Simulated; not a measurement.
# Br2H4Ca, r2SCANh: a self-consistent calculation at fixed positions

Program: an electronic-structure code (development build), plane waves with its own PAW datasets. The cell is a known structure type with other elements put in, then strained and with its atoms displaced. It was generated, and needn't be a real material.

## Input

Lengths are in Å, energies in eV and positions fractional. Keys for the starting density, mixing and convergence are left out.

```yaml
crystal:
  lattice:
    - [0.00586, 4.195893, 0.045098]
    - [4.237473, 0.00586, -0.042633]
    - [2.19195, 2.026528, -6.926945]
  atoms:
    - { symbol: Br, position: [0.366856, 0.410331, 0.290481] }
    - { symbol: Br, position: [0.623689, 0.646285, 0.715044] }
    - { symbol: H, position: [0.147261, 0.152471, 0.68243] }
    - { symbol: H, position: [0.869673, 0.821341, 0.307215] }
    - { symbol: Ca, position: [0.986665, 0.001572, 0.005615] }
    - { symbol: H, position: [0.451569, 0.007089, 0.025216] }
    - { symbol: H, position: [0.973631, 0.524411, 0.002702] }
kpoints:
  mp_grid: { grid: [3, 3, 2], shift: [0, 0, 0] }
magnetization:
  spin_polarized: false
scf:
  occupations: { method: fermi_dirac, width: 0.1121 }
hamiltonian:
  pseudopotentials: { kind: paw }
  xc: r2scanh
basis:
  ecutwfc: 500
```

## Result

The hybrid ran on the mesh above. Its free energy and density were then corrected to a 5×5×3 mesh, by adding the change that an r2SCAN run showed between the two meshes.

- Free energy: -7465.8098 eV per cell, -1066.5443 eV per atom (its zero depends on the PAW datasets)
- Valence electrons: 28
- k-points at the start of the run: 10
- Spin: not polarised

Electrons near each atom are the smooth valence density's integral over a sphere (radii in Å: Br 1.40, H 0.66, Ca 1.40). The spheres may overlap, only waves up to 11 Å⁻¹ are summed, and the values aren't ionic charges.

| Atom | Electrons |
|---|---|
| Br 1 | 5.79 |
| Br 2 | 5.82 |
| H 3 | 0.45 |
| H 4 | 0.48 |
| Ca 5 | 8.52 |
| H 6 | 0.60 |
| H 7 | 0.59 |

Long-wave Fourier components of the smooth valence density, as its integral over the cell times exp(-iG·r), in electrons:

| h k l | d, Å | Re | Im |
|---|---|---|---|
| 0 0 1 | 6.926 | 6.97 | -0.42 |
| 0 1 1 | 4.075 | 3.72 | 0.54 |
| 1 0 0 | 4.039 | 1.92 | 0.26 |
| 0 1 0 | 4.029 | 1.42 | 1.25 |
| 1 0 1 | 3.991 | 2.93 | 0.21 |
| 0 0 2 | 3.463 | 0.55 | -0.57 |
| 0 1 2 | 3.154 | 10.3 | -2.03 |
| 1 0 -1 | 3.139 | 9.84 | 0.86 |
| 0 1 -1 | 3.091 | 9.31 | -0.51 |
| 1 0 2 | 3.072 | 9.96 | 0.12 |
| 1 1 1 | 2.986 | 10.5 | -0.64 |
| 1 -1 0 | 2.976 | 10.7 | 1.00 |
| 1 -1 -1 | 2.764 | 2.41 | -0.13 |
| 1 1 0 | 2.743 | 3.63 | 0.19 |

This state isn't known to be the ground state.
